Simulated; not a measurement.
# Gd2Co4, PBE +U: a self-consistent calculation at fixed positions

Program: an electronic-structure code (development build), plane waves with its own PAW datasets. The cell is a known structure type with other elements put in, at an estimated volume. It was generated, and needn't be a real material.

## Input

Lengths are in Å, energies in eV and positions fractional. Keys for the starting density, mixing and convergence are left out.

```yaml
crystal:
  lattice:
    - [1.982553, 3.433887, 0.0]
    - [-1.982553, 3.433887, 3.884358]
    - [3.965106, 0.0, 3.884358]
  atoms:
    - { symbol: Gd, position: [0.0, 0.0, 0.0], spin: 7.0 }
    - { symbol: Gd, position: [0.5, 0.5, 0.5], spin: 7.0 }
    - { symbol: Co, position: [0.25, 0.4167, 0.0833], spin: 3.0 }
    - { symbol: Co, position: [0.75, 0.9167, 0.5833], spin: 3.0 }
    - { symbol: Co, position: [0.24995, 0.08335, 0.41665], spin: 3.0 }
    - { symbol: Co, position: [0.74995, 0.58335, 0.91665], spin: 3.0 }
kpoints:
  mp_grid: { grid: [5, 4, 4], shift: [0.0, 0.0, 0.0] }
magnetization:
  spin_polarized: true
scf:
  occupations: { method: fermi_dirac }
hamiltonian:
  pseudopotentials: { kind: paw }
  xc: pbe
  hubbard:
    sites:
      - { species: Co, l: d, u_eff: 1.79 }
      - { species: Gd, l: f, u_eff: 4.2 }
    projectors: all-electron-ortho-atomic
basis:
  ecutwfc: 420
```

## Result

- Free energy: -39164.5591 eV per cell, -6527.4265 eV per atom (its zero depends on the PAW datasets)
- Energy extrapolated to zero smearing: -39164.4927 eV per cell
- Valence electrons: 104
- k-points at the start of the run: 42
- Spin: collinear
- Total spin moment of the cell: about 9.7 μB

Electrons near each atom are the smooth valence density's integral over a sphere (radii in Å: Gd 1.40, Co 1.39). The spheres may overlap, only waves up to 11 Å⁻¹ are summed, and the values aren't ionic charges. The spin moments are the program's own, from other spheres that don't overlap.

| Atom | Electrons | Spin moment, μB |
|---|---|---|
| Gd 1 | 15.72 | 7.24 |
| Gd 2 | 15.72 | 7.24 |
| Co 3 | 16.80 | -1.47 |
| Co 4 | 16.80 | -1.47 |
| Co 5 | 16.80 | -1.47 |
| Co 6 | 16.80 | -1.47 |

Long-wave Fourier components of the smooth valence density, as its integral over the cell times exp(-iG·r), in electrons:

| h k l | d, Å | Re | Im |
|---|---|---|---|
| 0 1 1 | 3.884 | -31.3 | 0.00 |
| 1 1 0 | 3.434 | -3.73 | 0.00 |
| 1 0 1 | 3.434 | -3.75 | -0.01 |
| 0 1 -1 | 3.434 | -3.74 | 0.01 |
| 1 0 -1 | 2.573 | 40.9 | 0.00 |
| 1 2 1 | 2.573 | 40.9 | 0.00 |
| 1 -1 0 | 2.573 | 40.9 | 0.01 |
| 0 0 2 | 2.573 | 40.9 | 0.01 |
| 0 2 0 | 2.573 | 40.9 | -0.01 |
| 1 1 2 | 2.573 | 40.9 | 0.01 |
| 1 2 -1 | 1.983 | 50.7 | -0.01 |
| 2 1 1 | 1.983 | 50.7 | 0.01 |
| 1 -1 2 | 1.983 | 50.7 | 0.02 |
| 0 2 2 | 1.942 | 49.5 | 0.00 |

This state isn't known to be the ground state.
